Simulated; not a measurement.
# Ni2Ti4O8, a composed functional: a self-consistent calculation at fixed positions

Program: an electronic-structure code (development build), plane waves with its own PAW datasets. The cell is a known structure type with other elements put in, at an estimated volume. It was generated, and needn't be a real material.

## Input

Lengths are in Å, energies in eV and positions fractional. Keys for the starting density, mixing and convergence are left out.

```yaml
crystal:
  lattice:
    - [0.0, 5.76106233, 0.0]
    - [5.76106233, 0.0, 0.0]
    - [2.88053117, 2.88053117, -4.64952564]
  atoms:
    - { symbol: Ni, position: [0.0, 0.0, 0.0] }
    - { symbol: Ni, position: [0.75, 0.25, 0.5] }
    - { symbol: Ti, position: [0.875, 0.625, 0.75] }
    - { symbol: Ti, position: [0.375, 0.625, 0.25] }
    - { symbol: Ti, position: [0.375, 0.625, 0.75] }
    - { symbol: Ti, position: [0.375, 0.125, 0.25] }
    - { symbol: O, position: [0.613, 0.386, 0.228] }
    - { symbol: O, position: [0.136, 0.409, 0.728] }
    - { symbol: O, position: [0.159, 0.386, 0.228] }
    - { symbol: O, position: [0.136, 0.863, 0.728] }
    - { symbol: O, position: [0.137, 0.864, 0.272] }
    - { symbol: O, position: [0.614, 0.387, 0.772] }
    - { symbol: O, position: [0.591, 0.864, 0.272] }
    - { symbol: O, position: [0.614, 0.841, 0.772] }
kpoints:
  mp_grid: { grid: [4, 4, 4], shift: [0.0, 0.0, 0.5] }
magnetization:
  spin_polarized: false
scf:
  occupations: { method: fermi_dirac }
  lower_state_search: "off"
hamiltonian:
  pseudopotentials: { kind: paw }
  xc: { exchange: { pbe: 0.28, rpw86: 0.72 }, correlation: vwn5 }
basis:
  ecutwfc: 420
```

## Result

- Free energy: -26581.9335 eV per cell, -1898.7095 eV per atom (its zero depends on the PAW datasets)
- Energy extrapolated to zero smearing: -26581.7372 eV per cell
- Valence electrons: 132
- k-points at the start of the run: 11
- Spin: not polarised

Electrons near each atom are the smooth valence density's integral over a sphere (radii in Å: Ni 1.38, Ti 1.40, O 0.95). The spheres may overlap, only waves up to 11 Å⁻¹ are summed, and the values aren't ionic charges.

| Atom | Electrons |
|---|---|
| Ni 1 | 17.64 |
| Ni 2 | 17.64 |
| Ti 3 | 11.75 |
| Ti 4 | 11.75 |
| Ti 5 | 11.75 |
| Ti 6 | 11.75 |
| O 7 | 5.80 |
| O 8 | 5.80 |
| O 9 | 5.80 |
| O 10 | 5.80 |
| O 11 | 5.80 |
| O 12 | 5.80 |
| O 13 | 5.80 |
| O 14 | 5.80 |

Long-wave Fourier components of the smooth valence density, as its integral over the cell times exp(-iG·r), in electrons:

| h k l | d, Å | Re | Im |
|---|---|---|---|
| 0 1 0 | 4.897 | -0.78 | 0.78 |
| 0 1 1 | 4.897 | -0.78 | -0.78 |
| 1 0 0 | 4.897 | -0.78 | -0.78 |
| 1 0 1 | 4.897 | -0.78 | 0.78 |
| 1 1 2 | 3.064 | 28.3 | 0.00 |
| 1 1 0 | 3.064 | 28.3 | 0.00 |
| 1 -1 1 | 3.064 | 28.3 | 0.00 |
| 1 -1 -1 | 3.064 | 28.3 | 0.00 |
| 0 2 1 | 2.881 | 27.4 | 0.00 |
| 2 0 1 | 2.881 | 27.4 | 0.00 |
| 0 1 2 | 2.730 | 21.7 | -21.7 |
| 1 0 2 | 2.730 | 21.7 | 21.7 |
| 0 1 -1 | 2.730 | 21.7 | 21.7 |
| 1 0 -1 | 2.730 | 21.7 | -21.7 |

This state isn't known to be the ground state.
